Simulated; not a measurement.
# F6AgSnCdV3, a composed functional: a self-consistent calculation at fixed positions

Program: an electronic-structure code (development build), plane waves with its own PAW datasets. The cell is a stack of two films. It was generated, and needn't be a real material.

## Input

Lengths are in Å, energies in eV and positions fractional. Keys for the starting density, mixing and convergence are left out.

```yaml
crystal:
  lattice:
    - [5.359247, -0.041436, 0.043426]
    - [-0.007536, 5.091639, 0.036975]
    - [0.075481, 0.066509, 9.083226]
  atoms:
    - { symbol: F, position: [0.230511, 0.048744, 0.276427] }
    - { symbol: F, position: [0.64712, 0.403978, 0.404334] }
    - { symbol: F, position: [0.387308, 0.56563, 0.072222] }
    - { symbol: F, position: [0.904289, 0.344955, 0.121705] }
    - { symbol: F, position: [0.136361, 0.507678, 0.401871] }
    - { symbol: F, position: [0.751946, 0.904566, 0.278668] }
    - { symbol: Ag, position: [0.443162, 0.713727, 0.336974] }
    - { symbol: Sn, position: [0.933071, 0.212423, 0.328283] }
    - { symbol: Cd, position: [0.722407, 0.806495, 0.617761] }
    - { symbol: V, position: [0.212627, 0.815272, 0.866773] }
    - { symbol: V, position: [0.72627, 0.309509, 0.860828] }
    - { symbol: V, position: [0.207866, 0.329121, 0.62114] }
kpoints:
  mp_grid: { grid: [4, 4, 2], shift: [0.5, 0.0, 0.5] }
magnetization:
  spin_polarized: false
scf:
  occupations: { method: fermi_dirac }
  lower_state_search: "off"
hamiltonian:
  pseudopotentials: { kind: paw }
  xc:
    exchange: { pbe: { weight: 1.0, kappa: 0.921, mu: 0.1394 } }
    correlation: lda
basis:
  ecutwfc: 420
```

## Result

- Free energy: -35420.0338 eV per cell, -2951.6695 eV per atom (its zero depends on the PAW datasets)
- Energy extrapolated to zero smearing: -35419.7451 eV per cell
- Valence electrons: 134
- k-points at the start of the run: 16
- Spin: not polarised

Electrons near each atom are the smooth valence density's integral over a sphere (radii in Å: F 0.96, Ag 1.40, Sn 1.40, Cd 1.40, V 1.40). The spheres may overlap, only waves up to 11 Å⁻¹ are summed, and the values aren't ionic charges.

| Atom | Electrons |
|---|---|
| F 1 | 6.81 |
| F 2 | 6.79 |
| F 3 | 6.60 |
| F 4 | 6.71 |
| F 5 | 6.80 |
| F 6 | 6.82 |
| Ag 7 | 18.40 |
| Sn 8 | 13.11 |
| Cd 9 | 18.56 |
| V 10 | 11.40 |
| V 11 | 11.40 |
| V 12 | 11.54 |

Long-wave Fourier components of the smooth valence density, as its integral over the cell times exp(-iG·r), in electrons:

| h k l | d, Å | Re | Im |
|---|---|---|---|
| 0 0 1 | 9.082 | -24.7 | -16.1 |
| 1 0 0 | 5.359 | -2.71 | 5.24 |
| 0 1 0 | 5.091 | -9.76 | 7.07 |
| 1 0 1 | 4.649 | -1.71 | -3.60 |
| 1 0 -1 | 4.582 | 7.40 | -7.97 |
| 0 0 2 | 4.541 | -17.7 | 20.8 |
| 0 1 1 | 4.469 | -2.60 | -4.87 |
| 0 1 -1 | 4.413 | 2.22 | -8.87 |
| 1 -1 0 | 3.708 | -0.06 | 32.8 |
| 1 1 0 | 3.674 | 11.3 | -20.6 |
| 1 0 2 | 3.493 | 4.88 | -5.95 |
| 1 0 -2 | 3.436 | -8.70 | 3.04 |
| 1 -1 1 | 3.434 | -1.60 | -16.2 |
| 1 -1 -1 | 3.432 | -41.4 | -23.6 |

This state isn't known to be the ground state.
